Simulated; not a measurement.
# S2K2Cu2, a composed functional: a self-consistent calculation at fixed positions

Program: an electronic-structure code (development build), plane waves with its own PAW datasets. The cell is a known structure type with other elements put in, then strained and with its atoms displaced. It was generated, and needn't be a real material.

## Input

Lengths are in Å, energies in eV and positions fractional. Keys for the starting density, mixing and convergence are left out.

```yaml
crystal:
  lattice:
    - [4.038298, 0.068216, 0.102076]
    - [-1.960072, 3.524371, -0.13537]
    - [0.232967, -0.222247, 9.231713]
  atoms:
    - { symbol: S, position: [0.32456, 0.659676, 0.249861] }
    - { symbol: S, position: [0.659924, 0.331432, 0.752752] }
    - { symbol: K, position: [0.995515, 0.97635, 0.003526] }
    - { symbol: K, position: [0.992073, 0.992162, 0.498885] }
    - { symbol: Cu, position: [0.328663, 0.665194, 0.751422], spin: 1.0 }
    - { symbol: Cu, position: [0.660669, 0.328713, 0.248774], spin: 1.0 }
kpoints:
  mp_grid: { grid: [3, 3, 1], shift: [0, 0, 0] }
magnetization:
  spin_polarized: true
scf:
  occupations: { method: fermi_dirac }
hamiltonian:
  pseudopotentials: { kind: paw }
  xc:
    exchange: pbe
    correlation: pbe
    exx: { coeff: 0.424, omega: 0.239 }
basis:
  ecutwfc: 420
```

## Result

The hybrid ran on the mesh above. Its free energy and density were then corrected to a 5×5×2 mesh, by adding the change that a PBE run showed between the two meshes.

- Free energy: -18136.9409 eV per cell, -3022.8235 eV per atom (its zero depends on the PAW datasets)
- Valence electrons: 68
- k-points at the start of the run: 5
- Spin: collinear, with every site's spin moment under 0.01 μB

Electrons near each atom are the smooth valence density's integral over a sphere (radii in Å: S 1.32, K 1.40, Cu 1.40). The spheres may overlap, only waves up to 11 Å⁻¹ are summed, and the values aren't ionic charges.

| Atom | Electrons |
|---|---|
| S 1 | 5.41 |
| S 2 | 5.40 |
| K 3 | 7.87 |
| K 4 | 7.89 |
| Cu 5 | 18.57 |
| Cu 6 | 18.56 |

Long-wave Fourier components of the smooth valence density, as the integral over the cell of the density times exp(-iG·r), in electrons:

| h k l | d, Å | Re | Im |
|---|---|---|---|
| 0 0 1 | 9.215 | 0.41 | -0.23 |
| 0 0 2 | 4.607 | -29.1 | -0.02 |
| 1 0 0 | 3.562 | -7.58 | -0.25 |
| 0 1 0 | 3.554 | -7.40 | 0.75 |
| 1 -1 0 | 3.455 | -7.58 | -0.97 |
| 0 1 -1 | 3.372 | 21.0 | 1.04 |
| 1 0 1 | 3.346 | 20.7 | 0.36 |
| 1 -1 1 | 3.310 | -21.0 | -1.12 |
| 1 0 -1 | 3.299 | -21.0 | -0.55 |
| 0 1 1 | 3.262 | -21.3 | -0.01 |
| 1 -1 -1 | 3.165 | 20.6 | -0.25 |
| 0 0 3 | 3.071 | -0.89 | -0.44 |
| 0 1 -2 | 2.883 | 26.7 | 1.51 |
| 1 -1 2 | 2.859 | 26.2 | -0.53 |

This state isn't known to be the ground state.
